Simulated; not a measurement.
# Pb2Cl2Ir2, revPBE0: a self-consistent calculation at fixed positions

Program: an electronic-structure code (development build), plane waves with its own PAW datasets. The cell is a known structure type with other elements put in, then strained and with its atoms displaced. It was generated, and needn't be a real material.

## Input

Lengths are in Å, energies in eV and positions fractional. Keys for the starting density, mixing and convergence are left out.

```yaml
crystal:
  lattice:
    - [4.179488, -0.012499, 0.030799]
    - [-0.012499, 4.228694, -0.024062]
    - [0.054294, -0.042417, 7.577109]
  atoms:
    - { symbol: Pb, position: [0.997675, 0.494703, 0.198128] }
    - { symbol: Pb, position: [0.488018, 0.935935, 0.823136] }
    - { symbol: Cl, position: [0.99144, 0.516711, 0.6576] }
    - { symbol: Cl, position: [0.445838, 0.958275, 0.351269] }
    - { symbol: Ir, position: [0.474262, 0.457423, 0.999258] }
    - { symbol: Ir, position: [0.033626, 0.999422, 0.999814] }
kpoints:
  mp_grid: { grid: [3, 3, 1], shift: [0, 0, 0] }
magnetization:
  spin_polarized: false
scf:
  occupations: { method: gaussian, width: 0.147 }
hamiltonian:
  pseudopotentials: { kind: paw }
  xc: revpbe0
basis:
  ecutwfc: 420
```

## Result

The hybrid ran on the mesh above. Its free energy and density were then corrected to a 4×4×3 mesh, by adding the change that a revPBE run showed between the two meshes.

- Free energy: -49873.7165 eV per cell, -8312.2861 eV per atom (its zero depends on the PAW datasets)
- Valence electrons: 76
- k-points at the start of the run: 5
- Spin: not polarised

Electrons near each atom are the smooth valence density's integral over a sphere (radii in Å: Pb 1.40, Cl 1.28, Ir 1.40). The spheres may overlap, only waves up to 11 Å⁻¹ are summed, and the values aren't ionic charges.

| Atom | Electrons |
|---|---|
| Pb 1 | 12.22 |
| Pb 2 | 12.46 |
| Cl 3 | 6.16 |
| Cl 4 | 6.16 |
| Ir 5 | 16.33 |
| Ir 6 | 16.35 |

Long-wave Fourier components of the smooth valence density, as its integral over the cell times exp(-iG·r), in electrons:

| h k l | d, Å | Re | Im |
|---|---|---|---|
| 0 0 1 | 7.576 | 33.3 | -0.34 |
| 0 1 0 | 4.228 | -0.47 | 1.97 |
| 1 0 0 | 4.179 | 0.20 | -6.76 |
| 0 0 2 | 3.788 | 8.34 | 2.06 |
| 0 1 -1 | 3.710 | 3.93 | -11.1 |
| 1 0 1 | 3.682 | -1.81 | -13.1 |
| 0 1 1 | 3.675 | -1.75 | 5.89 |
| 1 0 -1 | 3.637 | -0.50 | 5.23 |
| 1 -1 0 | 2.981 | -1.60 | -1.50 |
| 1 1 0 | 2.964 | -1.37 | -3.44 |
| 0 1 -2 | 2.837 | 5.19 | -19.8 |
| 1 0 2 | 2.827 | -0.12 | -18.9 |
| 0 1 2 | 2.806 | -0.44 | 11.0 |
| 1 -1 1 | 2.791 | 15.1 | -0.79 |

This state isn't known to be the ground state.
